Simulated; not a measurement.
# Eu2Os3B5, r2SCAN: a self-consistent calculation at fixed positions

Program: an electronic-structure code (development build), plane waves with its own PAW datasets. The cell matches entry 1511542 of the Crystallography Open Database, at 1.010 times its volume per atom.

## Input

Lengths are in Å, energies in eV and positions fractional. Keys for the starting density, mixing and convergence are left out.

```yaml
crystal:
  lattice:
    - [0.0, 4.084547, 0.0]
    - [0.649023, -2.042273, 5.329746]
    - [6.652062, -2.042273, 0.0]
  atoms:
    - { symbol: Eu, position: [0.0527, 0.4389, 0.2321] }
    - { symbol: Eu, position: [0.3817, 0.5611, 0.7679] }
    - { symbol: Os, position: [0.868, 0.8641, 0.4043] }
    - { symbol: Os, position: [0.5996, 0.1359, 0.5957] }
    - { symbol: B, position: [0.474, 0.065, 0.879] }
    - { symbol: B, position: [0.53, 0.935, 0.121] }
    - { symbol: Os, position: [0.0, 0.0, 0.0] }
    - { symbol: B, position: [0.733, 0.5, 0.5] }
    - { symbol: B, position: [0.358, 0.977, 0.313] }
    - { symbol: B, position: [0.068, 0.023, 0.687] }
kpoints:
  mp_grid: { grid: [5, 4, 3], shift: [0.0, 0.0, 0.0] }
magnetization:
  spin_polarized: false
scf:
  occupations: { method: fermi_dirac }
  lower_state_search: standard
hamiltonian:
  pseudopotentials: { kind: paw }
  xc: r2scan
basis:
  ecutwfc: 500
```

## Result

- Free energy: -52526.4651 eV per cell, -5252.6465 eV per atom (its zero depends on the PAW datasets)
- Energy extrapolated to zero smearing: -52526.3474 eV per cell
- Valence electrons: 97
- k-points at the start of the run: 31
- Spin: not polarised

Electrons near each atom are the smooth valence density's integral over a sphere (radii in Å: Eu 1.40, Os 1.40, B 1.15). The spheres may overlap, only waves up to 11 Å⁻¹ are summed, and the values aren't ionic charges.

| Atom | Electrons |
|---|---|
| Eu 1 | 14.73 |
| Eu 2 | 14.73 |
| Os 3 | 15.37 |
| Os 4 | 15.37 |
| B 5 | 3.39 |
| B 6 | 3.39 |
| Os 7 | 15.19 |
| B 8 | 3.23 |
| B 9 | 3.21 |
| B 10 | 3.21 |

Long-wave Fourier components of the smooth valence density, as its integral over the cell times exp(-iG·r), in electrons:

| h k l | d, Å | Re | Im |
|---|---|---|---|
| 0 0 1 | 6.603 | -6.80 | 0.00 |
| 0 1 0 | 5.330 | 11.8 | 0.00 |
| 0 1 1 | 4.417 | 2.64 | 0.00 |
| 0 1 -1 | 3.922 | -2.70 | 0.00 |
| 1 0 0 | 3.707 | 8.65 | 2.88 |
| 1 -1 -1 | 3.707 | 8.65 | 2.88 |
| 1 0 -1 | 3.623 | 5.11 | 11.2 |
| 1 -1 0 | 3.623 | 5.12 | 11.2 |
| 0 0 2 | 3.302 | -3.59 | 0.00 |
| 0 1 2 | 2.972 | 13.9 | 0.00 |
| 1 0 1 | 2.946 | 12.2 | -33.0 |
| 1 -1 -2 | 2.946 | 12.2 | -33.0 |
| 1 0 -2 | 2.823 | 5.53 | 8.30 |
| 1 -1 1 | 2.823 | 5.53 | 8.30 |

This state isn't known to be the ground state.
